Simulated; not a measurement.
# GeI2, a composed functional: a self-consistent calculation at fixed positions

Program: an electronic-structure code (development build), plane waves with its own PAW datasets. The cell is strained, with displaced atoms. It was generated, and needn't be a real material.

## Input

Lengths are in Å, energies in eV and positions fractional. Keys for the starting density, mixing and convergence are left out.

```yaml
crystal:
  lattice:
    - [2.017649, 3.51963, 0.012614]
    - [-2.030995, 3.527335, 0.005814]
    - [0.011181, 0.017492, 6.644251]
  atoms:
    - { symbol: Ge, position: [0.005422, 0.050881, 0.968181] }
    - { symbol: I, position: [0.302542, 0.339887, 0.243855] }
    - { symbol: I, position: [0.710106, 0.630217, 0.75707] }
kpoints:
  mp_grid: { grid: [5, 5, 3], shift: [0.5, 0.0, 0.5] }
magnetization:
  spin_polarized: false
scf:
  occupations: { method: cold, width: 0.0641 }
  lower_state_search: "off"
hamiltonian:
  pseudopotentials: { kind: paw }
  xc: { exchange: r2scan, correlation: pbesol }
basis:
  ecutwfc: 500
```

## Result

- Free energy: -19383.8711 eV per cell, -6461.2904 eV per atom (its zero depends on the PAW datasets)
- Energy extrapolated to zero smearing: -19383.8711 eV per cell
- Valence electrons: 48
- k-points at the start of the run: 38
- Spin: not polarised

Electrons near each atom are the smooth valence density's integral over a sphere (radii in Å: Ge 1.40, I 1.40). The spheres may overlap, only waves up to 11 Å⁻¹ are summed, and the values aren't ionic charges.

| Atom | Electrons |
|---|---|
| Ge 1 | 12.77 |
| I 2 | 15.14 |
| I 3 | 15.22 |

Long-wave Fourier components of the smooth valence density, as its integral over the cell times exp(-iG·r), in electrons:

| h k l | d, Å | Re | Im |
|---|---|---|---|
| 0 0 1 | 6.644 | 13.6 | 2.40 |
| 1 1 0 | 3.523 | -3.54 | -4.26 |
| 0 1 0 | 3.516 | -4.05 | -4.51 |
| 1 0 0 | 3.505 | 3.85 | -0.10 |
| 0 0 2 | 3.322 | -12.5 | 4.07 |
| 1 1 1 | 3.120 | 26.1 | -0.57 |
| 0 1 -1 | 3.108 | 24.3 | -3.20 |
| 0 1 1 | 3.107 | -7.20 | -2.71 |
| 1 0 1 | 3.107 | -10.5 | 2.46 |
| 1 1 -1 | 3.106 | -9.06 | -6.12 |
| 1 0 -1 | 3.093 | 29.1 | -3.00 |
| 1 1 2 | 2.424 | 19.1 | 0.93 |
| 1 0 2 | 2.418 | 11.2 | 2.84 |
| 0 1 -2 | 2.415 | 17.4 | -4.47 |

This state isn't known to be the ground state.
